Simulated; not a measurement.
# Ca2Sb2Cu, PBE: a self-consistent calculation at fixed positions

Program: an electronic-structure code (development build), plane waves with its own PAW datasets. The cell is a crystal's, with a point defect. It was generated, and needn't be a real material.

## Input

Lengths are in Å, energies in eV and positions fractional. Keys for the starting density, mixing and convergence are left out.

```yaml
crystal:
  lattice:
    - [4.493026, 0.005164, 0.000779]
    - [-2.242041, 3.902057, 0.003632]
    - [0.001426, 0.008499, 8.25314]
  atoms:
    - { symbol: Ca, position: [0.993191, 0.004309, 0.004693] }
    - { symbol: Ca, position: [0.998886, 0.005036, 0.503737] }
    - { symbol: Sb, position: [0.330814, 0.6702, 0.761054] }
    - { symbol: Sb, position: [0.665146, 0.316582, 0.255664] }
    - { symbol: Cu, position: [0.63314, 0.31617, 0.750017] }
kpoints:
  mp_grid: { grid: [5, 5, 2], shift: [0.0, 0.5, 0.5] }
magnetization:
  spin_polarized: true
  magnetic_field: 3.68
scf:
  occupations: { method: fermi_dirac }
hamiltonian:
  pseudopotentials: { kind: paw }
  xc: pbe
basis:
  ecutwfc: 420
```

## Result

- Free energy: -23231.2535 eV per cell, -4646.2507 eV per atom (its zero depends on the PAW datasets)
- Energy extrapolated to zero smearing: -23231.2097 eV per cell
- Valence electrons: 69
- k-points at the start of the run: 25
- Spin: collinear, with every site's spin moment under 0.01 μB

Electrons near each atom are the smooth valence density's integral over a sphere (radii in Å: Ca 1.40, Sb 1.40, Cu 1.40). The spheres may overlap, only waves up to 11 Å⁻¹ are summed, and the values aren't ionic charges.

| Atom | Electrons |
|---|---|
| Ca 1 | 8.38 |
| Ca 2 | 8.38 |
| Sb 3 | 13.27 |
| Sb 4 | 13.07 |
| Cu 5 | 18.50 |

Long-wave Fourier components of the smooth valence density, as its integral over the cell times exp(-iG·r), in electrons:

| h k l | d, Å | Re | Im |
|---|---|---|---|
| 0 0 1 | 8.253 | 0.47 | 18.1 |
| 0 0 2 | 4.127 | -24.5 | 1.59 |
| 0 1 0 | 3.905 | -2.61 | -15.5 |
| 1 0 0 | 3.898 | -8.07 | 12.1 |
| 1 -1 0 | 3.891 | -5.15 | -13.6 |
| 0 1 1 | 3.532 | -3.98 | -6.08 |
| 0 1 -1 | 3.527 | 3.58 | 8.03 |
| 1 0 1 | 3.527 | 5.74 | -10.9 |
| 1 0 -1 | 3.523 | -6.07 | 9.54 |
| 1 -1 -1 | 3.520 | 2.28 | 6.98 |
| 1 -1 1 | 3.518 | -2.64 | -4.81 |
| 0 1 2 | 2.839 | 23.3 | 11.6 |
| 1 0 2 | 2.836 | 29.0 | -11.6 |
| 0 1 -2 | 2.833 | 24.2 | 14.3 |

This state isn't known to be the ground state.
